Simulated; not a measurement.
# YB2Cu2, r2SCAN: a self-consistent calculation at fixed positions

Program: an electronic-structure code (development build), plane waves with its own PAW datasets. The cell is a known structure type with other elements put in, then strained and with its atoms displaced. It was generated, and needn't be a real material.

## Input

Lengths are in Å, energies in eV and positions fractional. Keys for the starting density, mixing and convergence are left out.

```yaml
crystal:
  lattice:
    - [-0.032924, 3.701715, 0.006206]
    - [3.663839, -0.032924, 0.000415]
    - [1.814968, 1.827077, -4.320744]
  atoms:
    - { symbol: "Y", position: [0.933056, 0.973635, 0.045783] }
    - { symbol: B, position: [0.383459, 0.34269, 0.261256] }
    - { symbol: B, position: [0.649418, 0.599773, 0.727415] }
    - { symbol: Cu, position: [0.750035, 0.261237, 0.506042] }
    - { symbol: Cu, position: [0.280274, 0.748873, 0.505283] }
kpoints:
  mp_grid: { grid: [5, 5, 4], shift: [0.5, 0.5, 0.0] }
magnetization:
  spin_polarized: false
scf:
  occupations: { method: methfessel_paxton, width: 0.0221 }
  lower_state_search: "off"
hamiltonian:
  pseudopotentials: { kind: paw }
  xc: r2scan
basis:
  ecutwfc: 500
```

## Result

- Free energy: -17435.1923 eV per cell, -3487.0385 eV per atom (its zero depends on the PAW datasets)
- Energy extrapolated to zero smearing: -17435.1923 eV per cell
- Valence electrons: 55
- k-points at the start of the run: 51
- Spin: not polarised

Electrons near each atom are the smooth valence density's integral over a sphere (radii in Å: Y 1.40, B 1.15, Cu 1.40). The spheres may overlap, only waves up to 11 Å⁻¹ are summed, and the values aren't ionic charges.

| Atom | Electrons |
|---|---|
| Y 1 | 9.09 |
| B 2 | 2.82 |
| B 3 | 2.88 |
| Cu 4 | 19.44 |
| Cu 5 | 19.42 |

Long-wave Fourier components of the smooth valence density, as its integral over the cell times exp(-iG·r), in electrons:

| h k l | d, Å | Re | Im |
|---|---|---|---|
| 0 0 1 | 4.324 | -26.4 | -0.97 |
| 1 0 0 | 3.407 | 0.37 | 3.02 |
| 1 0 1 | 3.399 | 6.59 | 0.61 |
| 0 1 0 | 3.374 | 2.47 | 0.61 |
| 0 1 1 | 3.373 | 5.13 | -1.29 |
| 1 -1 0 | 2.627 | -20.6 | 2.19 |
| 1 1 1 | 2.581 | -20.4 | 5.91 |
| 1 0 -1 | 2.278 | 6.37 | 1.99 |
| 1 0 2 | 2.271 | 2.53 | -0.21 |
| 0 1 -1 | 2.266 | 5.25 | 1.73 |
| 0 1 2 | 2.265 | 3.34 | -0.94 |
| 1 -1 -1 | 2.248 | 27.3 | 1.19 |
| 1 -1 1 | 2.243 | 27.7 | -2.49 |
| 1 1 0 | 2.219 | 27.0 | -1.28 |

This state isn't known to be the ground state.
